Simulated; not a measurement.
# O8Te2Se2N, r2SCAN: a self-consistent calculation at fixed positions

Program: an electronic-structure code (development build), plane waves with its own PAW datasets. The cell is a crystal's, with a point defect. It was generated, and needn't be a real material.

## Input

Lengths are in Å, energies in eV and positions fractional. Keys for the starting density, mixing and convergence are left out.

```yaml
crystal:
  lattice:
    - [4.471912, 0.026367, 0.014583]
    - [-0.044691, 6.930048, -0.000181]
    - [-2.188237, -3.483277, 6.401528]
  atoms:
    - { symbol: O, position: [0.346276, 0.786097, 0.190079] }
    - { symbol: Te, position: [0.372906, 0.113645, 0.230039] }
    - { symbol: O, position: [0.842405, 0.249779, 0.495032] }
    - { symbol: O, position: [0.683525, 0.05244, 0.080582] }
    - { symbol: O, position: [0.350035, 0.427336, 0.203773] }
    - { symbol: O, position: [0.849108, 0.760539, 0.527581] }
    - { symbol: Se, position: [0.882681, 0.370373, 0.763397] }
    - { symbol: Te, position: [0.623295, 0.882351, 0.768535] }
    - { symbol: O, position: [0.105311, 0.962938, 0.909136] }
    - { symbol: O, position: [0.661836, 0.584544, 0.801171] }
    - { symbol: O, position: [0.635715, 0.183698, 0.77129] }
    - { symbol: Se, position: [0.638526, 0.638185, 0.262347] }
    - { symbol: "N", position: [0.039445, 0.488841, 0.426081] }
kpoints:
  mp_grid: { grid: [4, 3, 3], shift: [0.5, 0.0, 0.5] }
magnetization:
  spin_polarized: false
scf:
  occupations: { method: fermi_dirac }
  lower_state_search: "off"
hamiltonian:
  pseudopotentials: { kind: paw }
  xc: r2scan
basis:
  ecutwfc: 500
```

## Result

- Free energy: -29861.0816 eV per cell, -2297.0063 eV per atom (its zero depends on the PAW datasets)
- Energy extrapolated to zero smearing: -29860.9971 eV per cell
- Valence electrons: 117
- k-points at the start of the run: 18
- Spin: not polarised

Electrons near each atom are the smooth valence density's integral over a sphere (radii in Å: O 0.95, Te 1.40, Se 1.40, N 1.02). The spheres may overlap, only waves up to 11 Å⁻¹ are summed, and the values aren't ionic charges.

| Atom | Electrons |
|---|---|
| O 1 | 5.71 |
| Te 2 | 13.98 |
| O 3 | 5.67 |
| O 4 | 5.74 |
| O 5 | 5.68 |
| O 6 | 5.71 |
| Se 7 | 16.24 |
| Te 8 | 14.04 |
| O 9 | 5.67 |
| O 10 | 5.73 |
| O 11 | 5.78 |
| Se 12 | 16.26 |
| N 13 | 4.23 |

Long-wave Fourier components of the smooth valence density, as its integral over the cell times exp(-iG·r), in electrons:

| h k l | d, Å | Re | Im |
|---|---|---|---|
| 0 0 1 | 6.409 | 4.19 | -0.65 |
| 0 1 -1 | 6.098 | 7.60 | -3.31 |
| 0 1 0 | 6.094 | 1.54 | 0.59 |
| 1 0 0 | 4.232 | -15.4 | 26.6 |
| 1 0 -1 | 4.213 | 16.4 | -25.6 |
| 1 -1 0 | 3.759 | -5.60 | 2.34 |
| 1 1 -1 | 3.757 | 2.07 | -3.03 |
| 0 1 -2 | 3.638 | 8.74 | 4.78 |
| 0 1 1 | 3.635 | 16.5 | 2.43 |
| 0 2 -1 | 3.465 | 45.2 | 0.86 |
| 1 -1 1 | 3.251 | -7.65 | -17.9 |
| 1 1 0 | 3.249 | -14.7 | -18.1 |
| 1 1 -2 | 3.233 | 4.62 | 22.0 |
| 1 -1 -1 | 3.233 | 9.60 | 16.2 |

This state isn't known to be the ground state.
